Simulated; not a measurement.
# Na8C8, a composed functional: a self-consistent calculation at fixed positions

Program: an electronic-structure code (development build), plane waves with its own PAW datasets. The cell is strained, with displaced atoms. It was generated, and needn't be a real material.

## Input

Lengths are in Å, energies in eV and positions fractional. Keys for the starting density, mixing and convergence are left out.

```yaml
crystal:
  lattice:
    - [0.011006, 6.883305, 0.034076]
    - [6.747932, 0.011006, -0.083649]
    - [3.458082, 3.415131, -6.201041]
  atoms:
    - { symbol: Na, position: [0.236719, 0.439709, 0.517753] }
    - { symbol: Na, position: [0.43931, 0.740412, 0.002726] }
    - { symbol: Na, position: [0.743751, 0.061926, 0.50138] }
    - { symbol: Na, position: [0.051336, 0.245151, 0.008547] }
    - { symbol: Na, position: [0.757257, 0.566675, 0.478231] }
    - { symbol: Na, position: [0.555026, 0.26639, 0.996578] }
    - { symbol: Na, position: [0.253488, 0.951101, 0.490304] }
    - { symbol: Na, position: [0.932357, 0.745113, 0.007566] }
    - { symbol: C, position: [0.433909, 0.184102, 0.762805] }
    - { symbol: C, position: [0.188877, 0.313658, 0.249236] }
    - { symbol: C, position: [0.312221, 0.045605, 0.758082] }
    - { symbol: C, position: [0.06109, 0.435696, 0.256634] }
    - { symbol: C, position: [0.552595, 0.812991, 0.248955] }
    - { symbol: C, position: [0.8153, 0.687302, 0.75054] }
    - { symbol: C, position: [0.695478, 0.939276, 0.250959] }
    - { symbol: C, position: [0.94259, 0.554599, 0.746427] }
kpoints:
  mp_grid: { grid: [3, 3, 3], shift: [0.5, 0.5, 0.5] }
magnetization:
  spin_polarized: false
scf:
  occupations: { method: fermi_dirac }
  lower_state_search: "off"
hamiltonian:
  pseudopotentials: { kind: paw }
  xc: { exchange: slater, correlation: pbe }
basis:
  ecutwfc: 420
```

## Result

- Free energy: -13534.0216 eV per cell, -845.8763 eV per atom (its zero depends on the PAW datasets)
- Energy extrapolated to zero smearing: -13534.0216 eV per cell
- Valence electrons: 104
- k-points at the start of the run: 14
- Spin: not polarised

Electrons near each atom are the smooth valence density's integral over a sphere (radii in Å: Na 1.40, C 1.06). The spheres may overlap, only waves up to 11 Å⁻¹ are summed, and the values aren't ionic charges.

| Atom | Electrons |
|---|---|
| Na 1 | 8.34 |
| Na 2 | 8.34 |
| Na 3 | 8.32 |
| Na 4 | 8.33 |
| Na 5 | 8.34 |
| Na 6 | 8.34 |
| Na 7 | 8.33 |
| Na 8 | 8.32 |
| C 9 | 4.06 |
| C 10 | 4.28 |
| C 11 | 4.07 |
| C 12 | 4.28 |
| C 13 | 3.99 |
| C 14 | 4.14 |
| C 15 | 4.00 |
| C 16 | 4.15 |

Long-wave Fourier components of the smooth valence density, as its integral over the cell times exp(-iG·r), in electrons:

| h k l | d, Å | Re | Im |
|---|---|---|---|
| 0 0 1 | 6.175 | 0.40 | -1.40 |
| 1 0 0 | 6.038 | 0.70 | 0.15 |
| 1 0 1 | 5.986 | 0.19 | -0.49 |
| 0 1 1 | 5.984 | -0.31 | -0.05 |
| 0 1 0 | 5.859 | -0.89 | -0.14 |
| 1 1 1 | 4.826 | 0.74 | -0.17 |
| 1 -1 0 | 4.810 | 0.04 | 0.04 |
| 1 -1 -1 | 3.841 | -16.0 | 0.29 |
| 1 1 2 | 3.823 | 22.2 | -0.16 |
| 1 1 0 | 3.783 | -20.5 | -0.90 |
| 1 -1 1 | 3.749 | 19.7 | -1.15 |
| 0 1 2 | 3.554 | -1.21 | 0.32 |
| 1 0 -1 | 3.549 | -2.17 | 0.87 |
| 1 0 2 | 3.517 | -2.09 | -1.15 |

This state isn't known to be the ground state.
